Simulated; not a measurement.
# Si2SmAg2, PBE: a self-consistent calculation at fixed positions

Program: an electronic-structure code (development build), plane waves with its own PAW datasets. The cell is strained, with displaced atoms. It was generated, and needn't be a real material.

## Input

Lengths are in Å, energies in eV and positions fractional. Keys for the starting density, mixing and convergence are left out.

```yaml
crystal:
  lattice:
    - [0.108943, 4.030299, -0.086736]
    - [4.12723, 0.108943, -0.017726]
    - [2.140812, 2.180824, -5.524452]
  atoms:
    - { symbol: Si, position: [0.354845, 0.397443, 0.259795] }
    - { symbol: Si, position: [0.610699, 0.608813, 0.747515] }
    - { symbol: Sm, position: [0.009833, 0.924976, 0.975438] }
    - { symbol: Ag, position: [0.728853, 0.242066, 0.512216] }
    - { symbol: Ag, position: [0.212799, 0.78252, 0.501818] }
kpoints:
  mp_grid: { grid: [5, 5, 4], shift: [0.0, 0.5, 0.0] }
magnetization:
  spin_polarized: false
scf:
  occupations: { method: fermi_dirac }
  lower_state_search: "off"
hamiltonian:
  pseudopotentials: { kind: paw }
  xc: pbe
basis:
  ecutwfc: 420
```

## Result

- Free energy: -24693.2360 eV per cell, -4938.6472 eV per atom (its zero depends on the PAW datasets)
- Energy extrapolated to zero smearing: -24692.8538 eV per cell
- Valence electrons: 62
- k-points at the start of the run: 51
- Spin: not polarised

Electrons near each atom are the smooth valence density's integral over a sphere (radii in Å: Si 1.40, Sm 1.40, Ag 1.40). The spheres may overlap, only waves up to 11 Å⁻¹ are summed, and the values aren't ionic charges.

| Atom | Electrons |
|---|---|
| Si 1 | 3.57 |
| Si 2 | 3.68 |
| Sm 3 | 13.74 |
| Ag 4 | 18.52 |
| Ag 5 | 18.52 |

Long-wave Fourier components of the smooth valence density, as the integral over the cell of the density times exp(-iG·r), in electrons:

| h k l | d, Å | Re | Im |
|---|---|---|---|
| 0 0 1 | 5.468 | -20.6 | 3.46 |
| 0 1 1 | 3.866 | 3.67 | 6.76 |
| 0 1 0 | 3.849 | 10.2 | 4.68 |
| 1 0 1 | 3.828 | 5.60 | 0.40 |
| 1 0 0 | 3.726 | 9.36 | -0.67 |
| 1 1 1 | 2.959 | -15.7 | 3.14 |
| 1 -1 0 | 2.806 | -14.2 | -9.94 |
| 1 0 2 | 2.759 | 11.6 | 2.27 |
| 0 1 2 | 2.740 | 8.35 | 5.23 |
| 0 0 2 | 2.734 | 29.0 | 0.42 |
| 0 1 -1 | 2.722 | 4.71 | 2.59 |
| 1 0 -1 | 2.647 | 7.97 | -1.59 |
| 1 1 2 | 2.642 | 28.1 | 5.37 |
| 1 1 0 | 2.565 | 28.7 | 5.21 |

This state isn't known to be the ground state. Spin polarisation was switched off, and a magnetic state may lie much lower.
